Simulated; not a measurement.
# Pt4Br4, r2SCAN: a self-consistent calculation at fixed positions

Program: an electronic-structure code (development build), plane waves with its own PAW datasets. The cell is a known structure type with other elements put in, at an estimated volume. It was generated, and needn't be a real material.

## Input

Lengths are in Å, energies in eV and positions fractional. Keys for the starting density, mixing and convergence are left out.

```yaml
crystal:
  lattice:
    - [6.808245, 0.0, 0.0]
    - [0.0, 6.421465, 0.0]
    - [0.0, 0.0, 4.135217]
  atoms:
    - { symbol: Pt, position: [0.195, 0.01, 0.25] }
    - { symbol: Pt, position: [0.805, 0.99, 0.75] }
    - { symbol: Pt, position: [0.695, 0.49, 0.75] }
    - { symbol: Pt, position: [0.305, 0.51, 0.25] }
    - { symbol: Br, position: [0.59, 0.195, 0.25] }
    - { symbol: Br, position: [0.41, 0.805, 0.75] }
    - { symbol: Br, position: [0.09, 0.305, 0.75] }
    - { symbol: Br, position: [0.91, 0.695, 0.25] }
kpoints:
  mp_grid: { grid: [3, 3, 4], shift: [0.5, 0.5, 0.5] }
magnetization:
  spin_polarized: false
scf:
  occupations: { method: fermi_dirac }
  lower_state_search: "off"
hamiltonian:
  pseudopotentials: { kind: paw }
  xc: r2scan
basis:
  ecutwfc: 500
```

## Result

- Free energy: -61312.7051 eV per cell, -7664.0881 eV per atom (its zero depends on the PAW datasets)
- Energy extrapolated to zero smearing: -61312.5703 eV per cell
- Valence electrons: 100
- k-points at the start of the run: 8
- Spin: not polarised

Electrons near each atom are the smooth valence density's integral over a sphere (radii in Å: Pt 1.40, Br 1.40). The spheres may overlap, only waves up to 11 Å⁻¹ are summed, and the values aren't ionic charges.

| Atom | Electrons |
|---|---|
| Pt 1 | 16.66 |
| Pt 2 | 16.66 |
| Pt 3 | 16.66 |
| Pt 4 | 16.66 |
| Br 5 | 6.00 |
| Br 6 | 6.00 |
| Br 7 | 6.00 |
| Br 8 | 6.00 |

Long-wave Fourier components of the smooth valence density, as its integral over the cell times exp(-iG·r), in electrons:

| h k l | d, Å | Re | Im |
|---|---|---|---|
| 1 1 0 | 4.671 | 14.1 | 0.00 |
| 1 -1 0 | 4.671 | 14.1 | 0.00 |
| 1 0 1 | 3.534 | -38.9 | 0.00 |
| 1 0 -1 | 3.534 | 38.9 | 0.00 |
| 2 0 0 | 3.404 | -31.4 | 0.00 |
| 0 2 0 | 3.211 | 36.2 | 0.00 |
| 1 1 1 | 3.096 | 8.36 | 0.00 |
| 1 1 -1 | 3.096 | -8.36 | 0.00 |
| 1 -1 1 | 3.096 | -8.36 | 0.00 |
| 1 -1 -1 | 3.096 | 8.36 | 0.00 |
| 2 1 0 | 3.008 | -11.2 | 0.00 |
| 2 -1 0 | 3.008 | 11.2 | 0.00 |
| 1 2 0 | 2.904 | -1.39 | 0.00 |
| 1 -2 0 | 2.904 | 1.39 | 0.00 |

This state isn't known to be the ground state.
